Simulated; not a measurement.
# K2NaSe6V, BLYP: a self-consistent calculation at fixed positions

Program: an electronic-structure code (development build), plane waves with its own PAW datasets. The cell is a known structure type with other elements put in, at an estimated volume. It was generated, and needn't be a real material.

## Input

Lengths are in Å, energies in eV and positions fractional. Keys for the starting density, mixing and convergence are left out.

```yaml
crystal:
  lattice:
    - [0.0, 4.89709, 4.89709]
    - [4.89709, 0.0, 4.89709]
    - [4.89709, 4.89709, 0.0]
  atoms:
    - { symbol: K, position: [0.25, 0.25, 0.25] }
    - { symbol: K, position: [0.75, 0.75, 0.75] }
    - { symbol: Na, position: [0.5, 0.5, 0.5] }
    - { symbol: Se, position: [0.76, 0.24, 0.24] }
    - { symbol: Se, position: [0.24, 0.76, 0.24] }
    - { symbol: Se, position: [0.24, 0.76, 0.76] }
    - { symbol: Se, position: [0.76, 0.24, 0.76] }
    - { symbol: Se, position: [0.24, 0.24, 0.76] }
    - { symbol: Se, position: [0.76, 0.76, 0.24] }
    - { symbol: V, position: [0.0, 0.0, 0.0] }
kpoints:
  mp_grid: { grid: [3, 3, 3], shift: [0.0, 0.0, 0.0] }
magnetization:
  spin_polarized: false
scf:
  occupations: { method: fermi_dirac, width: 0.0192 }
  lower_state_search: "off"
hamiltonian:
  pseudopotentials: { kind: paw }
  xc: blyp
basis:
  ecutwfc: 420
```

## Result

- Free energy: -40380.3085 eV per cell, -4038.0308 eV per atom (its zero depends on the PAW datasets)
- Energy extrapolated to zero smearing: -40380.2980 eV per cell
- Valence electrons: 136
- k-points at the start of the run: 4
- Spin: not polarised

Electrons near each atom are the smooth valence density's integral over a sphere (radii in Å: K 1.40, Na 1.40, Se 1.40, V 1.40). The spheres may overlap, only waves up to 11 Å⁻¹ are summed, and the values aren't ionic charges.

| Atom | Electrons |
|---|---|
| K 1 | 7.83 |
| K 2 | 7.83 |
| Na 3 | 8.88 |
| Se 4 | 15.00 |
| Se 5 | 15.00 |
| Se 6 | 15.00 |
| Se 7 | 15.00 |
| Se 8 | 15.00 |
| Se 9 | 15.00 |
| V 10 | 12.79 |

Long-wave Fourier components of the smooth valence density, as its integral over the cell times exp(-iG·r), in electrons:

| h k l | d, Å | Re | Im |
|---|---|---|---|
| 1 1 1 | 5.655 | 8.45 | 0.00 |
| 0 0 1 | 5.655 | 8.45 | 0.00 |
| 0 1 0 | 5.655 | 8.45 | 0.00 |
| 1 0 0 | 5.655 | 8.45 | 0.00 |
| 0 1 1 | 4.897 | 32.2 | 0.00 |
| 1 0 1 | 4.897 | 32.2 | 0.00 |
| 1 1 0 | 4.897 | 32.2 | 0.00 |
| 1 1 2 | 3.463 | 4.05 | 0.00 |
| 1 2 1 | 3.463 | 4.05 | 0.00 |
| 1 -1 0 | 3.463 | 4.05 | 0.00 |
| 2 1 1 | 3.463 | 4.05 | 0.00 |
| 0 1 -1 | 3.463 | 4.05 | 0.00 |
| 1 0 -1 | 3.463 | 4.05 | 0.00 |
| 0 1 2 | 2.953 | 0.30 | 0.00 |

This state isn't known to be the ground state.
